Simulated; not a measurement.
# TlPr3, PBE +U: a self-consistent calculation at fixed positions

Program: an electronic-structure code (development build), plane waves with its own PAW datasets. The cell matches entry 1538212 of the Crystallography Open Database, at 1.009 times its volume per atom.

## Input

Lengths are in Å, energies in eV and positions fractional. Keys for the starting density, mixing and convergence are left out.

```yaml
crystal:
  lattice:
    - [4.95035975, 0.0, 0.0]
    - [0.0, 4.95035975, 0.0]
    - [0.0, 0.0, 4.95035975]
  atoms:
    - { symbol: Tl, position: [0.0, 0.0, 0.0] }
    - { symbol: Pr, position: [0.0, 0.5, 0.5], spin: 2.0 }
    - { symbol: Pr, position: [0.5, 0.0, 0.5], spin: 2.0 }
    - { symbol: Pr, position: [0.5, 0.5, 0.0], spin: 2.0 }
kpoints:
  mp_grid: { grid: [4, 4, 4], shift: [0.0, 0.0, 0.0] }
magnetization:
  spin_polarized: true
scf:
  occupations: { method: fermi_dirac }
hamiltonian:
  pseudopotentials: { kind: paw }
  xc: pbe
  hubbard:
    projectors: all-electron-ortho-atomic
    sites: [{ species: Pr, l: f, u_eff: 3.84 }]
basis:
  ecutwfc: 420
```

## Result

- Free energy: -32246.9441 eV per cell, -8061.7360 eV per atom (its zero depends on the PAW datasets)
- Energy extrapolated to zero smearing: -32246.8755 eV per cell
- Valence electrons: 52
- k-points at the start of the run: 36 (the crystal's symmetry wasn't imposed)
- Spin: collinear
- Total spin moment of the cell: about 7.6 μB

Electrons near each atom are the smooth valence density's integral over a sphere (radii in Å: Tl 1.40, Pr 1.40). The spheres may overlap, only waves up to 11 Å⁻¹ are summed, and the values aren't ionic charges. The spin moments are the program's own, from other spheres that don't overlap.

| Atom | Electrons | Spin moment, μB |
|---|---|---|
| Tl 1 | 11.39 | -0.02 |
| Pr 2 | 10.48 | 2.34 |
| Pr 3 | 10.48 | 2.34 |
| Pr 4 | 10.48 | 2.34 |

Long-wave Fourier components of the smooth valence density, as its integral over the cell times exp(-iG·r), in electrons:

| h k l | d, Å | Re | Im |
|---|---|---|---|
| 0 0 1 | 4.950 | 0.95 | 0.00 |
| 0 1 0 | 4.950 | 0.95 | 0.00 |
| 1 0 0 | 4.950 | 0.95 | 0.00 |
| 0 1 1 | 3.500 | 1.35 | 0.00 |
| 0 1 -1 | 3.500 | 1.36 | 0.00 |
| 1 0 1 | 3.500 | 1.35 | 0.00 |
| 1 0 -1 | 3.500 | 1.36 | 0.00 |
| 1 1 0 | 3.500 | 1.35 | 0.00 |
| 1 -1 0 | 3.500 | 1.36 | 0.00 |
| 1 1 1 | 2.858 | 22.0 | 0.00 |
| 1 1 -1 | 2.858 | 22.0 | 0.00 |
| 1 -1 1 | 2.858 | 22.0 | 0.00 |
| 1 -1 -1 | 2.858 | 22.0 | 0.00 |
| 0 0 2 | 2.475 | 17.5 | 0.00 |

This state isn't known to be the ground state. An open f shell has many self-consistent states, and a run often ends in a higher one.
